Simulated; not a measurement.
# Se2TbRb, LC-ωPBE: a self-consistent calculation at fixed positions

Program: an electronic-structure code (development build), plane waves with its own PAW datasets. The cell is strained, with displaced atoms. It was generated, and needn't be a real material.

## Input

Lengths are in Å, energies in eV and positions fractional. Keys for the starting density, mixing and convergence are left out.

```yaml
crystal:
  lattice:
    - [2.153809, 3.714989, -0.007734]
    - [-2.150047, 3.712817, -0.011186]
    - [0.00519, -2.496326, 8.012188]
  atoms:
    - { symbol: Se, position: [0.253297, 0.240009, 0.678028] }
    - { symbol: Se, position: [0.809126, 0.731381, 0.291607] }
    - { symbol: Tb, position: [0.524153, 0.449188, 0.496092], spin: 6.0 }
    - { symbol: Rb, position: [0.994936, 0.009786, 0.012034] }
kpoints:
  mp_grid: { grid: [5, 5, 3], shift: [0, 0, 0] }
magnetization:
  spin_polarized: true
scf:
  occupations: { method: fermi_dirac }
hamiltonian:
  pseudopotentials: { kind: paw }
  xc: lc_wpbe
basis:
  ecutwfc: 420
```

## Result

- Free energy: -24152.8599 eV per cell, -6038.2150 eV per atom (its zero depends on the PAW datasets)
- Energy extrapolated to zero smearing: -24152.8599 eV per cell
- Valence electrons: 60
- k-points at the start of the run: 38
- Spin: collinear
- Total spin moment of the cell: about 6.0 μB

Electrons near each atom are the smooth valence density's integral over a sphere (radii in Å: Se 1.40, Tb 1.40, Rb 1.40). The spheres may overlap, only waves up to 11 Å⁻¹ are summed, and the values aren't ionic charges. The spin moments are the program's own, from other spheres that don't overlap.

| Atom | Electrons | Spin moment, μB |
|---|---|---|
| Se 1 | 15.19 | -0.01 |
| Se 2 | 15.15 | -0.01 |
| Tb 3 | 16.50 | 5.96 |
| Rb 4 | 7.46 | 0.00 |

Long-wave Fourier components of the smooth valence density, as its integral over the cell times exp(-iG·r), in electrons:

| h k l | d, Å | Re | Im |
|---|---|---|---|
| 0 0 1 | 8.006 | -20.0 | -2.05 |
| 0 0 2 | 4.003 | 0.03 | -3.86 |
| 1 0 0 | 3.681 | -3.41 | 1.29 |
| 0 1 0 | 3.676 | -7.83 | -4.47 |
| 1 1 -1 | 3.673 | -2.63 | -2.66 |
| 1 0 -1 | 3.559 | -5.28 | 5.18 |
| 0 1 -1 | 3.559 | -5.24 | 3.94 |
| 1 1 0 | 3.543 | -6.23 | 4.56 |
| 1 1 -2 | 3.166 | 34.5 | -3.71 |
| 1 0 1 | 3.164 | 35.7 | -3.65 |
| 0 1 1 | 3.158 | 36.7 | 7.36 |
| 0 1 -2 | 2.948 | 7.73 | -4.17 |
| 1 0 -2 | 2.946 | 3.25 | -1.22 |
| 1 1 1 | 2.931 | 3.44 | -2.71 |

This state isn't known to be the ground state. A hybrid can settle in a wrong state on a partly filled d or f shell, so these values are doubtful.
